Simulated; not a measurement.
# Mg3C3Ni9, PBE: a self-consistent calculation at fixed positions

Program: an electronic-structure code (development build), plane waves with its own PAW datasets. The cell is a slab in vacuum. It was generated, and needn't be a real material.

## Input

Lengths are in Å, energies in eV and positions fractional. Keys for the starting density, mixing and convergence are left out.

```yaml
crystal:
  lattice:
    - [3.769823, 0.0, 0.0]
    - [-0.002915, -3.799315, 0.0]
    - [0.0, 0.0, 26.84228753]
  atoms:
    - { symbol: Mg, position: [0.012958, 0.034239, 0.39317602] }
    - { symbol: Mg, position: [0.97966, 0.113118, 0.53550944] }
    - { symbol: Mg, position: [0.998738, 0.165575, 0.68078185] }
    - { symbol: C, position: [0.516892, 0.51763, 0.31666452] }
    - { symbol: C, position: [0.470475, 0.593363, 0.46178121] }
    - { symbol: C, position: [0.454584, 0.650094, 0.60998868] }
    - { symbol: Ni, position: [0.512687, 0.530326, 0.39327261], spin: 2.0 }
    - { symbol: Ni, position: [0.485978, 0.633675, 0.53904372], spin: 2.0 }
    - { symbol: Ni, position: [0.470052, 0.711902, 0.68333548], spin: 2.0 }
    - { symbol: Ni, position: [0.495333, 0.007703, 0.31674731], spin: 2.0 }
    - { symbol: Ni, position: [0.497272, 0.091483, 0.46138501], spin: 2.0 }
    - { symbol: Ni, position: [0.479435, 0.157499, 0.6079367], spin: 2.0 }
    - { symbol: Ni, position: [0.99236, 0.506745, 0.32005787], spin: 2.0 }
    - { symbol: Ni, position: [0.971358, 0.58249, 0.46226414], spin: 2.0 }
    - { symbol: Ni, position: [0.972588, 0.655349, 0.61231169], spin: 2.0 }
kpoints:
  mp_grid: { grid: [5, 5, 1], shift: [0.5, 0.0, 0.0] }
magnetization:
  spin_polarized: true
scf:
  occupations: { method: fermi_dirac }
hamiltonian:
  pseudopotentials: { kind: paw }
  xc: pbe
efield:
  axis: 3
  dipole_correction: true
basis:
  ecutwfc: 420
```

## Result

- Free energy: -59080.3639 eV per cell, -3938.6909 eV per atom (its zero depends on the PAW datasets)
- Energy extrapolated to zero smearing: -59080.1854 eV per cell
- Valence electrons: 204
- k-points at the start of the run: 13
- Spin: collinear, with every site's spin moment under 0.01 μB

Electrons near each atom are the smooth valence density's integral over a sphere (radii in Å: Mg 1.40, C 1.06, Ni 1.38). The spheres may overlap, only waves up to 11 Å⁻¹ are summed, and the values aren't ionic charges.

| Atom | Electrons |
|---|---|
| Mg 1 | 9.25 |
| Mg 2 | 9.17 |
| Mg 3 | 9.09 |
| C 4 | 3.96 |
| C 5 | 4.14 |
| C 6 | 4.14 |
| Ni 7 | 18.10 |
| Ni 8 | 17.96 |
| Ni 9 | 17.59 |
| Ni 10 | 17.94 |
| Ni 11 | 18.23 |
| Ni 12 | 18.21 |
| Ni 13 | 18.05 |
| Ni 14 | 18.26 |
| Ni 15 | 18.26 |

Long-wave Fourier components of the smooth valence density, as its integral over the cell times exp(-iG·r), in electrons:

| h k l | d, Å | Re | Im |
|---|---|---|---|
| 0 0 1 | 26.842 | -146 | -5.66 |
| 0 0 2 | 13.421 | 29.0 | 2.80 |
| 0 0 3 | 8.947 | 43.3 | 4.55 |
| 0 0 4 | 6.711 | -30.2 | -3.79 |
| 0 0 5 | 5.369 | -15.2 | -10.0 |
| 0 0 6 | 4.474 | 23.3 | 26.2 |
| 0 0 7 | 3.835 | 10.1 | -29.3 |
| 0 1 0 | 3.799 | -18.1 | 18.3 |
| 1 0 0 | 3.770 | -29.7 | -0.16 |
| 0 1 1 | 3.762 | 5.21 | -6.86 |
| 0 1 -1 | 3.762 | 23.8 | -17.4 |
| 1 0 1 | 3.733 | 25.1 | -2.80 |
| 1 0 -1 | 3.733 | 17.2 | 0.86 |
| 0 1 2 | 3.656 | 3.05 | -6.34 |

This state isn't known to be the ground state.
